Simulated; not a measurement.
# Sn4Ho2Li2, PBE +U: a self-consistent calculation at fixed positions

Program: an electronic-structure code (development build), plane waves with its own PAW datasets. The cell is a known structure type with other elements put in, at an estimated volume. It was generated, and needn't be a real material.

## Input

Lengths are in Å, energies in eV and positions fractional. Keys for the starting density, mixing and convergence are left out.

```yaml
crystal:
  lattice:
    - [4.32848301, 0.0, 0.0]
    - [2.16424101, -8.79719159, 0.0]
    - [0.0, 0.0, -4.4054123]
  atoms:
    - { symbol: Sn, position: [0.459, 0.082, 0.75] }
    - { symbol: Sn, position: [0.541, 0.918, 0.25] }
    - { symbol: Ho, position: [0.099, 0.802, 0.75], spin: 2.8 }
    - { symbol: Ho, position: [0.901, 0.198, 0.25], spin: -2.8 }
    - { symbol: Sn, position: [0.754, 0.492, 0.75] }
    - { symbol: Sn, position: [0.246, 0.508, 0.25] }
    - { symbol: Li, position: [0.316, 0.368, 0.75] }
    - { symbol: Li, position: [0.684, 0.632, 0.25] }
  symmetry: { detect: false, time_reversal: true }
kpoints:
  mp_grid: { grid: [4, 2, 4], shift: [0.5, 0.0, 0.5] }
magnetization:
  spin_polarized: true
scf:
  occupations: { method: fermi_dirac }
hamiltonian:
  pseudopotentials: { kind: paw }
  xc: pbe
  hubbard: { projectors: atomic, sites: [{ species: Ho, l: f, u_eff: 6.2 }] }
basis:
  ecutwfc: 420
```

## Result

- Free energy: -47145.9442 eV per cell, -5893.2430 eV per atom (its zero depends on the PAW datasets)
- Energy extrapolated to zero smearing: -47145.8982 eV per cell
- Valence electrons: 104
- k-points at the start of the run: 16
- Spin: collinear
- Total spin moment of the cell: about 0.9 μB

Electrons near each atom are the smooth valence density's integral over a sphere (radii in Å: Sn 1.40, Ho 1.40, Li 1.40). The spheres may overlap, only waves up to 11 Å⁻¹ are summed, and the values aren't ionic charges. The spin moments are the program's own, from other spheres that don't overlap.

| Atom | Electrons | Spin moment, μB |
|---|---|---|
| Sn 1 | 12.54 | 0.00 |
| Sn 2 | 12.54 | -0.01 |
| Ho 3 | 18.70 | 4.07 |
| Ho 4 | 19.01 | -3.10 |
| Sn 5 | 12.45 | 0.00 |
| Sn 6 | 12.45 | 0.00 |
| Li 7 | 3.44 | 0.00 |
| Li 8 | 3.45 | 0.00 |

Long-wave Fourier components of the smooth valence density, as its integral over the cell times exp(-iG·r), in electrons:

| h k l | d, Å | Re | Im |
|---|---|---|---|
| 0 1 0 | 8.797 | 5.50 | -0.07 |
| 0 0 1 | 4.405 | 0.00 | -0.23 |
| 0 2 0 | 4.399 | 5.15 | -0.15 |
| 1 0 0 | 4.203 | 5.17 | 0.14 |
| 1 1 0 | 4.203 | 5.16 | -0.14 |
| 0 1 1 | 3.939 | -15.7 | -0.07 |
| 0 1 -1 | 3.939 | 15.7 | 0.07 |
| 1 -1 0 | 3.483 | -19.2 | 0.28 |
| 1 2 0 | 3.483 | -19.2 | -0.28 |
| 0 2 1 | 3.113 | -7.82 | 0.25 |
| 0 2 -1 | 3.113 | 7.82 | -0.25 |
| 1 0 1 | 3.041 | 6.98 | -0.26 |
| 1 0 -1 | 3.041 | -6.98 | 0.26 |
| 1 1 1 | 3.041 | -6.98 | -0.27 |

This state isn't known to be the ground state. An open f shell has many self-consistent states, and a run often ends in a higher one.
